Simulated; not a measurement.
# Cu2F4, PBE +U: a self-consistent calculation at fixed positions

Program: an electronic-structure code (development build), plane waves with its own PAW datasets. The cell is a known structure type with other elements put in, at an estimated volume. It was generated, and needn't be a real material.

## Input

Lengths are in Å, energies in eV and positions fractional. Keys for the starting density, mixing and convergence are left out.

```yaml
crystal:
  lattice:
    - [4.72155396, 0.0, 0.0]
    - [0.0, 4.72155396, 0.0]
    - [0.0, 0.0, 3.10372141]
  atoms:
    - { symbol: Cu, position: [0.0, 0.0, 0.0], spin: 1.0 }
    - { symbol: Cu, position: [0.5, 0.5, 0.5], spin: 1.0 }
    - { symbol: F, position: [0.304, 0.304, 0.0] }
    - { symbol: F, position: [0.696, 0.696, 0.0] }
    - { symbol: F, position: [0.804, 0.196, 0.5] }
    - { symbol: F, position: [0.196, 0.804, 0.5] }
kpoints:
  mp_grid: { grid: [4, 4, 6], shift: [0.0, 0.0, 0.0] }
magnetization:
  spin_polarized: true
scf:
  occupations: { method: fermi_dirac, width: 0.0204 }
hamiltonian:
  pseudopotentials: { kind: paw }
  xc: pbe
  hubbard:
    projectors: all-electron-ortho-atomic
    sites: [{ species: Cu, l: d, u_eff: 4.87 }]
basis:
  ecutwfc: 420
```

## Result

- Free energy: -16479.9207 eV per cell, -2746.6535 eV per atom (its zero depends on the PAW datasets)
- Energy extrapolated to zero smearing: -16479.9207 eV per cell
- Valence electrons: 66
- k-points at the start of the run: 52 (the crystal's symmetry wasn't imposed)
- Spin: collinear
- Total spin moment of the cell: about 0.0 μB

Electrons near each atom are the smooth valence density's integral over a sphere (radii in Å: Cu 1.40, F 0.96). The spheres may overlap, only waves up to 11 Å⁻¹ are summed, and the values aren't ionic charges. The spin moments are the program's own, from other spheres that don't overlap.

| Atom | Electrons | Spin moment, μB |
|---|---|---|
| Cu 1 | 18.63 | -0.80 |
| Cu 2 | 18.63 | 0.80 |
| F 3 | 6.73 | -0.03 |
| F 4 | 6.73 | -0.03 |
| F 5 | 6.73 | 0.03 |
| F 6 | 6.73 | 0.03 |

Long-wave Fourier components of the smooth valence density, as its integral over the cell times exp(-iG·r), in electrons:

| h k l | d, Å | Re | Im |
|---|---|---|---|
| 1 1 0 | 3.339 | 32.4 | 0.00 |
| 1 -1 0 | 3.339 | 32.4 | 0.00 |
| 0 1 1 | 2.594 | 20.1 | 0.00 |
| 0 1 -1 | 2.594 | 20.1 | 0.00 |
| 1 0 1 | 2.594 | 20.1 | 0.00 |
| 1 0 -1 | 2.594 | 20.1 | 0.00 |
| 0 2 0 | 2.361 | 11.0 | 0.00 |
| 2 0 0 | 2.361 | 11.0 | 0.00 |
| 1 1 1 | 2.273 | -16.0 | 0.00 |
| 1 1 -1 | 2.273 | -16.0 | 0.00 |
| 1 -1 1 | 2.273 | 16.0 | 0.00 |
| 1 -1 -1 | 2.273 | 16.0 | 0.00 |
| 1 2 0 | 2.111 | 10.1 | 0.00 |
| 1 -2 0 | 2.111 | -10.1 | 0.00 |

This state isn't known to be the ground state.
